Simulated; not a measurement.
# Ni2TaAl, r2SCAN: a self-consistent calculation at fixed positions

Program: an electronic-structure code (development build), plane waves with its own PAW datasets. The cell is a known structure type with other elements put in, at an estimated volume. It was generated, and needn't be a real material.

## Input

Lengths are in Å, energies in eV and positions fractional. Keys for the starting density, mixing and convergence are left out.

```yaml
crystal:
  lattice:
    - [0.0, 2.881621, 2.881621]
    - [2.881621, 0.0, 2.881621]
    - [2.881621, 2.881621, 0.0]
  atoms:
    - { symbol: Ni, position: [0.25, 0.25, 0.25] }
    - { symbol: Ni, position: [0.75, 0.75, 0.75] }
    - { symbol: Ta, position: [0.5, 0.5, 0.5] }
    - { symbol: Al, position: [0.0, 0.0, 0.0] }
kpoints:
  mp_grid: { grid: [5, 5, 5], shift: [0.0, 0.0, 0.0] }
magnetization:
  spin_polarized: false
scf:
  occupations: { method: methfessel_paxton, width: 0.0419 }
  lower_state_search: "off"
hamiltonian:
  pseudopotentials: { kind: paw }
  xc: r2scan
basis:
  ecutwfc: 500
```

## Result

- Free energy: -22176.9664 eV per cell, -5544.2416 eV per atom (its zero depends on the PAW datasets)
- Energy extrapolated to zero smearing: -22176.9664 eV per cell
- Valence electrons: 52
- k-points at the start of the run: 10
- Spin: not polarised

Electrons near each atom are the smooth valence density's integral over a sphere (radii in Å: Ni 1.38, Ta 1.40, Al 1.40). The spheres may overlap, only waves up to 11 Å⁻¹ are summed, and the values aren't ionic charges.

| Atom | Electrons |
|---|---|
| Ni 1 | 18.29 |
| Ni 2 | 18.29 |
| Ta 3 | 11.51 |
| Al 4 | 2.70 |

Long-wave Fourier components of the smooth valence density, as its integral over the cell times exp(-iG·r), in electrons:

| h k l | d, Å | Re | Im |
|---|---|---|---|
| 0 0 1 | 3.327 | -6.56 | 0.00 |
| 0 1 0 | 3.327 | -6.56 | 0.00 |
| 1 0 0 | 3.327 | -6.56 | 0.00 |
| 1 1 1 | 3.327 | -6.56 | 0.00 |
| 0 1 1 | 2.882 | -20.1 | 0.00 |
| 1 0 1 | 2.882 | -20.1 | 0.00 |
| 1 1 0 | 2.882 | -20.1 | 0.00 |
| 0 1 -1 | 2.038 | 24.7 | 0.00 |
| 1 0 -1 | 2.038 | 24.7 | 0.00 |
| 1 1 2 | 2.038 | 24.7 | 0.00 |
| 1 2 1 | 2.038 | 24.7 | 0.00 |
| 1 -1 0 | 2.038 | 24.7 | 0.00 |
| 2 1 1 | 2.038 | 24.7 | 0.00 |
| 0 1 2 | 1.738 | -2.65 | 0.00 |

This state isn't known to be the ground state.
